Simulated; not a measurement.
# Cs2Er2Ni2Se6, LDA: a self-consistent calculation at fixed positions

Program: an electronic-structure code (development build), plane waves with its own PAW datasets. The cell is a known structure type with other elements put in, at an estimated volume. It was generated, and needn't be a real material.

## Input

Lengths are in Å, energies in eV and positions fractional. Keys for the starting density, mixing and convergence are left out.

```yaml
crystal:
  lattice:
    - [4.19688508, 0.0, 0.0]
    - [2.09844203, -8.03976215, 0.0]
    - [0.0, 0.0, -11.10147504]
  atoms:
    - { symbol: Cs, position: [0.74476, 0.51048, 0.75] }
    - { symbol: Cs, position: [0.25524, 0.48952, 0.25] }
    - { symbol: Er, position: [0.0, 0.0, 0.0] }
    - { symbol: Er, position: [0.0, 0.0, 0.5] }
    - { symbol: Ni, position: [0.46023, 0.07954, 0.75] }
    - { symbol: Ni, position: [0.53977, 0.92046, 0.25] }
    - { symbol: Se, position: [0.37794, 0.24412, 0.94475] }
    - { symbol: Se, position: [0.62206, 0.75588, 0.44475] }
    - { symbol: Se, position: [0.62206, 0.75588, 0.05525] }
    - { symbol: Se, position: [0.37794, 0.24412, 0.55525] }
    - { symbol: Se, position: [0.05881, 0.88238, 0.75] }
    - { symbol: Se, position: [0.94119, 0.11762, 0.25] }
kpoints:
  mp_grid: { grid: [5, 3, 2], shift: [0.5, 0.0, 0.0] }
magnetization:
  spin_polarized: false
scf:
  occupations: { method: cold, width: 0.0937 }
  lower_state_search: "off"
hamiltonian:
  pseudopotentials: { kind: paw }
  xc: lda
basis:
  ecutwfc: 420
```

## Result

- Free energy: -78590.1603 eV per cell, -6549.1800 eV per atom (its zero depends on the PAW datasets)
- Energy extrapolated to zero smearing: -78590.1797 eV per cell
- Valence electrons: 194
- k-points at the start of the run: 16
- Spin: not polarised

Electrons near each atom are the smooth valence density's integral over a sphere (radii in Å: Cs 1.40, Er 1.40, Ni 1.38, Se 1.40). The spheres may overlap, only waves up to 11 Å⁻¹ are summed, and the values aren't ionic charges.

| Atom | Electrons |
|---|---|
| Cs 1 | 6.69 |
| Cs 2 | 6.69 |
| Er 3 | 19.90 |
| Er 4 | 19.90 |
| Ni 5 | 17.28 |
| Ni 6 | 17.28 |
| Se 7 | 14.95 |
| Se 8 | 14.95 |
| Se 9 | 14.95 |
| Se 10 | 14.95 |
| Se 11 | 14.95 |
| Se 12 | 14.95 |

Long-wave Fourier components of the smooth valence density, as its integral over the cell times exp(-iG·r), in electrons:

| h k l | d, Å | Re | Im |
|---|---|---|---|
| 0 1 0 | 8.040 | 80.5 | 0.00 |
| 0 1 1 | 6.511 | 15.5 | 0.00 |
| 0 1 -1 | 6.511 | -15.5 | 0.00 |
| 0 0 2 | 5.551 | 7.97 | 0.00 |
| 0 1 2 | 4.568 | 0.47 | 0.00 |
| 0 1 -2 | 4.568 | 0.47 | 0.00 |
| 1 0 0 | 4.061 | -8.85 | 0.00 |
| 1 1 0 | 4.061 | -8.85 | 0.00 |
| 0 2 0 | 4.020 | 11.0 | 0.00 |
| 1 0 1 | 3.814 | 19.3 | 0.00 |
| 1 0 -1 | 3.814 | -19.3 | 0.00 |
| 1 1 1 | 3.814 | -19.3 | 0.00 |
| 1 1 -1 | 3.814 | 19.3 | 0.00 |
| 0 2 1 | 3.780 | 2.70 | 0.00 |

This state isn't known to be the ground state.
